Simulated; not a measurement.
# Sb8Te8I8, PBE: a self-consistent calculation at fixed positions

Program: an electronic-structure code (development build), plane waves with its own PAW datasets. The cell is a crystal's, with a point defect. It was generated, and needn't be a real material.

## Input

Lengths are in Å, energies in eV and positions fractional. Keys for the starting density, mixing and convergence are left out.

```yaml
crystal:
  lattice:
    - [7.391489, 0.06636, -0.060889]
    - [0.840282, 11.82146, 7.681637]
    - [-2.381808, -2.07937, 7.7785]
  atoms:
    - { symbol: Sb, position: [0.717827, 0.268016, 0.282785] }
    - { symbol: Sb, position: [0.730679, 0.259959, 0.781004] }
    - { symbol: Sb, position: [0.751283, 0.749484, 0.317766] }
    - { symbol: Sb, position: [0.771154, 0.763395, 0.832131] }
    - { symbol: Sb, position: [0.21719, 0.237442, 0.186401] }
    - { symbol: Sb, position: [0.26634, 0.237573, 0.683315] }
    - { symbol: Sb, position: [0.276726, 0.718804, 0.240234] }
    - { symbol: Sb, position: [0.223048, 0.734638, 0.690744] }
    - { symbol: Te, position: [0.113364, 0.118134, 0.481632] }
    - { symbol: I, position: [0.029363, 0.154921, 0.914448] }
    - { symbol: Te, position: [0.054241, 0.618125, 0.506404] }
    - { symbol: Te, position: [0.073015, 0.623945, 0.96732] }
    - { symbol: Te, position: [0.894582, 0.377865, 0.993613] }
    - { symbol: Te, position: [0.889058, 0.380089, 0.550225] }
    - { symbol: Te, position: [0.886125, 0.876363, 0.028472] }
    - { symbol: Te, position: [0.921938, 0.878028, 0.558691] }
    - { symbol: I, position: [0.587851, 0.114045, 0.10334] }
    - { symbol: Te, position: [0.623659, 0.122184, 0.616322] }
    - { symbol: I, position: [0.647093, 0.5835, 0.088942] }
    - { symbol: I, position: [0.645433, 0.608126, 0.634965] }
    - { symbol: I, position: [0.331676, 0.40065, 0.397817] }
    - { symbol: I, position: [0.384751, 0.41082, 0.896673] }
    - { symbol: I, position: [0.374096, 0.894944, 0.405613] }
    - { symbol: I, position: [0.346476, 0.909643, 0.849072] }
kpoints:
  mp_grid: { grid: [3, 2, 3], shift: [0.5, 0.0, 0.0] }
magnetization:
  spin_polarized: false
scf:
  occupations: { method: fermi_dirac }
  lower_state_search: "off"
hamiltonian:
  pseudopotentials: { kind: paw }
  xc: pbe
basis:
  ecutwfc: 420
```

## Result

- Free energy: -167816.8049 eV per cell, -6992.3669 eV per atom (its zero depends on the PAW datasets)
- Energy extrapolated to zero smearing: -167816.7656 eV per cell
- Valence electrons: 384
- k-points at the start of the run: 10
- Spin: not polarised

Electrons near each atom are the smooth valence density's integral over a sphere (radii in Å: Sb 1.40, Te 1.40, I 1.40). The spheres may overlap, only waves up to 11 Å⁻¹ are summed, and the values aren't ionic charges.

| Atom | Electrons |
|---|---|
| Sb 1 | 12.82 |
| Sb 2 | 13.41 |
| Sb 3 | 12.99 |
| Sb 4 | 13.15 |
| Sb 5 | 12.97 |
| Sb 6 | 12.93 |
| Sb 7 | 12.78 |
| Sb 8 | 13.09 |
| Te 9 | 14.05 |
| I 10 | 15.34 |
| Te 11 | 14.20 |
| Te 12 | 14.14 |
| Te 13 | 14.13 |
| Te 14 | 14.08 |
| Te 15 | 14.10 |
| Te 16 | 14.11 |
| I 17 | 15.07 |
| Te 18 | 14.11 |
| I 19 | 15.05 |
| I 20 | 15.08 |
| I 21 | 15.05 |
| I 22 | 15.06 |
| I 23 | 15.06 |
| I 24 | 15.06 |

Long-wave Fourier components of the smooth valence density, as its integral over the cell times exp(-iG·r), in electrons:

| h k l | d, Å | Re | Im |
|---|---|---|---|
| 0 1 0 | 13.390 | -9.25 | -5.04 |
| 0 1 1 | 7.748 | -5.03 | -3.12 |
| 0 0 1 | 7.625 | -2.77 | 23.8 |
| 1 0 0 | 6.978 | 16.1 | 6.63 |
| 0 2 0 | 6.695 | -68.6 | -5.19 |
| 1 1 0 | 6.631 | -4.62 | 0.59 |
| 1 0 -1 | 6.258 | 3.40 | 4.58 |
| 0 2 1 | 6.056 | 3.18 | -2.50 |
| 1 -1 -1 | 5.937 | -2.05 | 7.89 |
| 0 1 -1 | 5.883 | -7.21 | -9.16 |
| 1 -1 0 | 5.824 | -1.58 | -15.6 |
| 1 1 -1 | 5.434 | -0.67 | -3.53 |
| 1 2 0 | 5.263 | -12.7 | -7.22 |
| 1 -2 -1 | 4.859 | -10.7 | 3.94 |

This state isn't known to be the ground state.
